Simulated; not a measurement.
# Ru2Si2Sr, PBE: a self-consistent calculation at fixed positions

Program: an electronic-structure code (development build), plane waves with its own PAW datasets. The cell is a known structure type with other elements put in, then strained and with its atoms displaced. It was generated, and needn't be a real material.

## Input

Lengths are in Å, energies in eV and positions fractional. Keys for the starting density, mixing and convergence are left out.

```yaml
crystal:
  lattice:
    - [-0.015003, 4.224024, -0.036459]
    - [4.228849, -0.015003, 0.022819]
    - [2.080406, 2.146879, -5.010409]
  atoms:
    - { symbol: Ru, position: [0.744465, 0.256776, 0.492401] }
    - { symbol: Ru, position: [0.269641, 0.730019, 0.48667] }
    - { symbol: Si, position: [0.398085, 0.387124, 0.257985] }
    - { symbol: Si, position: [0.608256, 0.662196, 0.739156] }
    - { symbol: Sr, position: [0.030917, 0.04063, 0.940973] }
kpoints:
  mp_grid: { grid: [5, 5, 4], shift: [0.0, 0.5, 0.0] }
magnetization:
  spin_polarized: false
scf:
  occupations: { method: fermi_dirac }
  lower_state_search: "off"
hamiltonian:
  pseudopotentials: { kind: paw }
  xc: pbe
basis:
  ecutwfc: 420
```

## Result

- Free energy: -16575.7303 eV per cell, -3315.1461 eV per atom (its zero depends on the PAW datasets)
- Energy extrapolated to zero smearing: -16575.6878 eV per cell
- Valence electrons: 50
- k-points at the start of the run: 51
- Spin: not polarised

Electrons near each atom are the smooth valence density's integral over a sphere (radii in Å: Ru 1.40, Si 1.40, Sr 1.40). The spheres may overlap, only waves up to 11 Å⁻¹ are summed, and the values aren't ionic charges.

| Atom | Electrons |
|---|---|
| Ru 1 | 15.37 |
| Ru 2 | 15.38 |
| Si 3 | 3.90 |
| Si 4 | 3.75 |
| Sr 5 | 8.18 |

Long-wave Fourier components of the smooth valence density, as its integral over the cell times exp(-iG·r), in electrons:

| h k l | d, Å | Re | Im |
|---|---|---|---|
| 0 0 1 | 5.003 | -20.0 | 0.90 |
| 1 0 1 | 3.915 | 5.32 | 1.13 |
| 0 1 0 | 3.910 | 1.46 | -1.25 |
| 0 1 1 | 3.880 | 5.73 | 1.35 |
| 1 0 0 | 3.868 | 1.07 | -1.02 |
| 1 -1 0 | 2.999 | -12.3 | 2.27 |
| 1 1 1 | 2.978 | -12.5 | -1.98 |
| 1 0 2 | 2.639 | 3.82 | 1.95 |
| 0 1 -1 | 2.632 | 5.40 | -2.48 |
| 0 1 2 | 2.605 | 2.41 | 1.28 |
| 1 0 -1 | 2.596 | 5.74 | -2.22 |
| 1 -1 1 | 2.595 | 19.6 | 1.15 |
| 1 1 2 | 2.564 | 19.6 | 3.22 |
| 1 1 0 | 2.554 | 19.7 | -1.59 |

This state isn't known to be the ground state.
